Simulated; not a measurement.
# Tb4Sn2S10, a composed functional: a self-consistent calculation at fixed positions

Program: an electronic-structure code (development build), plane waves with its own PAW datasets. The cell is a slab in vacuum. It was generated, and needn't be a real material.

## Input

Lengths are in Å, energies in eV and positions fractional. Keys for the starting density, mixing and convergence are left out.

```yaml
crystal:
  lattice:
    - [7.447553, 0.0, 0.0]
    - [-0.055901, -3.788832, 0.0]
    - [0.0, 0.0, 27.18131457]
  atoms:
    - { symbol: Tb, position: [0.45031, 0.506869, 0.34611688] }
    - { symbol: Tb, position: [0.473842, 0.675151, 0.61088401] }
    - { symbol: Tb, position: [0.917988, 0.531941, 0.41445246] }
    - { symbol: Tb, position: [0.952812, 0.558758, 0.56150073] }
    - { symbol: Sn, position: [0.912468, 0.126236, 0.68728518] }
    - { symbol: Sn, position: [0.478535, 0.057776, 0.49319288] }
    - { symbol: S, position: [0.776941, 0.551965, 0.31271482] }
    - { symbol: S, position: [0.068187, 0.622887, 0.64339682] }
    - { symbol: S, position: [0.302545, 0.603486, 0.45660567] }
    - { symbol: S, position: [0.656885, 0.597731, 0.52199878] }
    - { symbol: S, position: [0.165906, 0.077961, 0.35275673] }
    - { symbol: S, position: [0.764741, 0.004192, 0.60354473] }
    - { symbol: S, position: [0.618731, 0.958716, 0.3968947] }
    - { symbol: S, position: [0.287107, 0.112212, 0.5652163] }
    - { symbol: S, position: [0.418368, 0.079109, 0.67605698] }
    - { symbol: S, position: [0.987015, 0.070427, 0.47486547] }
kpoints:
  mp_grid: { grid: [3, 5, 1], shift: [0.5, 0.5, 0.0] }
magnetization:
  spin_polarized: false
scf:
  occupations: { method: fermi_dirac }
  lower_state_search: "off"
hamiltonian:
  pseudopotentials: { kind: paw }
  xc: { exchange: { rpbe: 0.64, b88: 0.36 }, correlation: pbe }
efield:
  axis: 3
  dipole_correction: true
  amplitude: -0.076
basis:
  ecutwfc: 420
```

## Result

- Free energy: -60968.6164 eV per cell, -3810.5385 eV per atom (its zero depends on the PAW datasets)
- Energy extrapolated to zero smearing: -60967.1283 eV per cell
- Valence electrons: 164
- k-points at the start of the run: 8
- Spin: not polarised

Electrons near each atom are the smooth valence density's integral over a sphere (radii in Å: Tb 1.40, Sn 1.40, S 1.32). The spheres may overlap, only waves up to 11 Å⁻¹ are summed, and the values aren't ionic charges.

| Atom | Electrons |
|---|---|
| Tb 1 | 16.92 |
| Tb 2 | 17.16 |
| Tb 3 | 16.88 |
| Tb 4 | 17.16 |
| Sn 5 | 12.18 |
| Sn 6 | 12.45 |
| S 7 | 5.09 |
| S 8 | 5.52 |
| S 9 | 5.34 |
| S 10 | 5.61 |
| S 11 | 5.20 |
| S 12 | 5.59 |
| S 13 | 5.37 |
| S 14 | 5.48 |
| S 15 | 5.28 |
| S 16 | 5.41 |

Long-wave Fourier components of the smooth valence density, as the integral over the cell of the density times exp(-iG·r), in electrons:

| h k l | d, Å | Re | Im |
|---|---|---|---|
| 0 0 1 | 27.181 | -123 | 6.67 |
| 0 0 2 | 13.591 | 35.1 | -7.62 |
| 0 0 3 | 9.060 | 28.0 | 5.42 |
| 1 0 0 | 7.447 | -3.81 | 9.62 |
| 1 0 1 | 7.182 | 1.06 | 2.64 |
| 1 0 -1 | 7.182 | 4.45 | -15.7 |
| 0 0 4 | 6.795 | -33.9 | -6.22 |
| 1 0 2 | 6.531 | 2.07 | -3.29 |
| 1 0 -2 | 6.531 | 0.16 | 6.28 |
| 1 0 3 | 5.753 | -4.38 | -10.0 |
| 1 0 -3 | 5.753 | -8.46 | 9.03 |
| 0 0 5 | 5.436 | 8.45 | 9.33 |
| 1 0 4 | 5.020 | 2.37 | 18.2 |
| 1 0 -4 | 5.020 | 10.5 | -15.3 |

This state isn't known to be the ground state. Spin polarisation was switched off, and a magnetic state may lie much lower.
